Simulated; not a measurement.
# HSe, PBE: a self-consistent calculation at fixed positions

Program: an electronic-structure code (development build), plane waves with its own PAW datasets. The cell is a known structure type with other elements put in, then strained and with its atoms displaced. It was generated, and needn't be a real material.

## Input

Lengths are in Å, energies in eV and positions fractional. Keys for the starting density, mixing and convergence are left out.

```yaml
crystal:
  lattice:
    - [-0.047795, 2.488838, 2.582964]
    - [2.586029, -0.007575, 2.542743]
    - [2.538617, 2.401206, 0.039837]
  atoms:
    - { symbol: H, position: [0.035756, 0.017485, 0.973767] }
    - { symbol: Se, position: [0.211708, 0.262529, 0.245554] }
kpoints:
  mp_grid: { grid: [6, 6, 6], shift: [0.5, 0.5, 0.0] }
magnetization:
  spin_polarized: false
scf:
  occupations: { method: fermi_dirac }
  lower_state_search: "off"
hamiltonian:
  pseudopotentials: { kind: paw }
  xc: pbe
basis:
  ecutwfc: 420
```

## Result

- Free energy: -5483.4065 eV per cell, -2741.7033 eV per atom (its zero depends on the PAW datasets)
- Energy extrapolated to zero smearing: -5483.3833 eV per cell
- Valence electrons: 17
- k-points at the start of the run: 108
- Spin: not polarised

Electrons near each atom are the smooth valence density's integral over a sphere (radii in Å: H 0.66, Se 1.40). The spheres may overlap, only waves up to 11 Å⁻¹ are summed, and the values aren't ionic charges.

| Atom | Electrons |
|---|---|
| H 1 | 0.49 |
| Se 2 | 14.63 |

Long-wave Fourier components of the smooth valence density, as its integral over the cell times exp(-iG·r), in electrons:

| h k l | d, Å | Re | Im |
|---|---|---|---|
| 1 0 0 | 2.983 | 3.12 | -10.5 |
| 0 1 0 | 2.918 | -0.26 | -10.6 |
| 1 1 1 | 2.908 | -1.43 | 10.3 |
| 0 0 1 | 2.845 | 0.84 | -10.3 |
| 0 1 1 | 2.585 | -9.21 | 0.52 |
| 1 1 0 | 2.542 | -9.00 | -1.73 |
| 1 0 1 | 2.447 | -8.53 | -2.51 |
| 1 2 1 | 1.813 | 7.24 | 0.67 |
| 1 0 -1 | 1.812 | 7.12 | 1.34 |
| 1 -1 0 | 1.811 | 6.96 | 2.16 |
| 2 1 1 | 1.792 | 6.56 | 2.76 |
| 1 1 2 | 1.744 | 6.86 | 1.46 |
| 0 1 -1 | 1.735 | 6.93 | -0.80 |
| 1 -1 -1 | 1.570 | -1.53 | 5.65 |

This state isn't known to be the ground state.
